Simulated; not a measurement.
# W2Cd2F8, a composed functional: a self-consistent calculation at fixed positions

Program: an electronic-structure code (development build), plane waves with its own PAW datasets. The cell is a known structure type with other elements put in, at an estimated volume. It was generated, and needn't be a real material.

## Input

Lengths are in Å, energies in eV and positions fractional. Keys for the starting density, mixing and convergence are left out.

```yaml
crystal:
  lattice:
    - [5.33584706, 0.0, 0.0]
    - [0.0, 6.21725013, 0.0]
    - [-0.14264576, 0.0, 5.37915926]
  atoms:
    - { symbol: W, position: [0.0, 0.17847, 0.25] }
    - { symbol: W, position: [0.0, 0.82153, 0.75] }
    - { symbol: Cd, position: [0.5, 0.3027, 0.75] }
    - { symbol: Cd, position: [0.5, 0.6973, 0.25] }
    - { symbol: F, position: [0.242, 0.372, 0.384] }
    - { symbol: F, position: [0.758, 0.372, 0.116] }
    - { symbol: F, position: [0.758, 0.628, 0.616] }
    - { symbol: F, position: [0.242, 0.628, 0.884] }
    - { symbol: F, position: [0.202, 0.096, 0.951] }
    - { symbol: F, position: [0.798, 0.096, 0.549] }
    - { symbol: F, position: [0.798, 0.904, 0.049] }
    - { symbol: F, position: [0.202, 0.904, 0.451] }
kpoints:
  mp_grid: { grid: [4, 3, 4], shift: [0.0, 0.5, 0.0] }
magnetization:
  spin_polarized: false
scf:
  occupations: { method: fermi_dirac }
  lower_state_search: "off"
hamiltonian:
  pseudopotentials: { kind: paw }
  xc: { exchange: { pbe: 0.88, rpbe: 0.12 }, correlation: pbesol }
basis:
  ecutwfc: 420
```

## Result

- Free energy: -43805.8811 eV per cell, -3650.4901 eV per atom (its zero depends on the PAW datasets)
- Energy extrapolated to zero smearing: -43805.5902 eV per cell
- Valence electrons: 124
- k-points at the start of the run: 20
- Spin: not polarised

Electrons near each atom are the smooth valence density's integral over a sphere (radii in Å: W 1.40, Cd 1.40, F 0.96). The spheres may overlap, only waves up to 11 Å⁻¹ are summed, and the values aren't ionic charges.

| Atom | Electrons |
|---|---|
| W 1 | 12.84 |
| W 2 | 12.84 |
| Cd 3 | 18.66 |
| Cd 4 | 18.66 |
| F 5 | 6.75 |
| F 6 | 6.75 |
| F 7 | 6.75 |
| F 8 | 6.75 |
| F 9 | 6.74 |
| F 10 | 6.74 |
| F 11 | 6.74 |
| F 12 | 6.74 |

Long-wave Fourier components of the smooth valence density, as its integral over the cell times exp(-iG·r), in electrons:

| h k l | d, Å | Re | Im |
|---|---|---|---|
| 0 1 0 | 6.217 | 1.80 | 0.00 |
| 1 0 0 | 5.334 | -3.76 | 0.00 |
| 0 1 1 | 4.068 | 5.42 | 0.00 |
| 0 1 -1 | 4.068 | -5.42 | 0.00 |
| 1 1 0 | 4.048 | 23.6 | 0.00 |
| 1 -1 0 | 4.048 | 23.6 | 0.00 |
| 1 1 -1 | 3.266 | 41.1 | 0.00 |
| 1 -1 -1 | 3.266 | -41.1 | 0.00 |
| 1 1 1 | 3.204 | -39.5 | 0.00 |
| 1 -1 1 | 3.204 | 39.5 | 0.00 |
| 0 2 0 | 3.109 | -24.1 | 0.00 |
| 0 2 1 | 2.692 | -6.01 | 0.00 |
| 0 2 -1 | 2.692 | 6.01 | 0.00 |
| 0 0 2 | 2.690 | -18.9 | 0.00 |

This state isn't known to be the ground state.
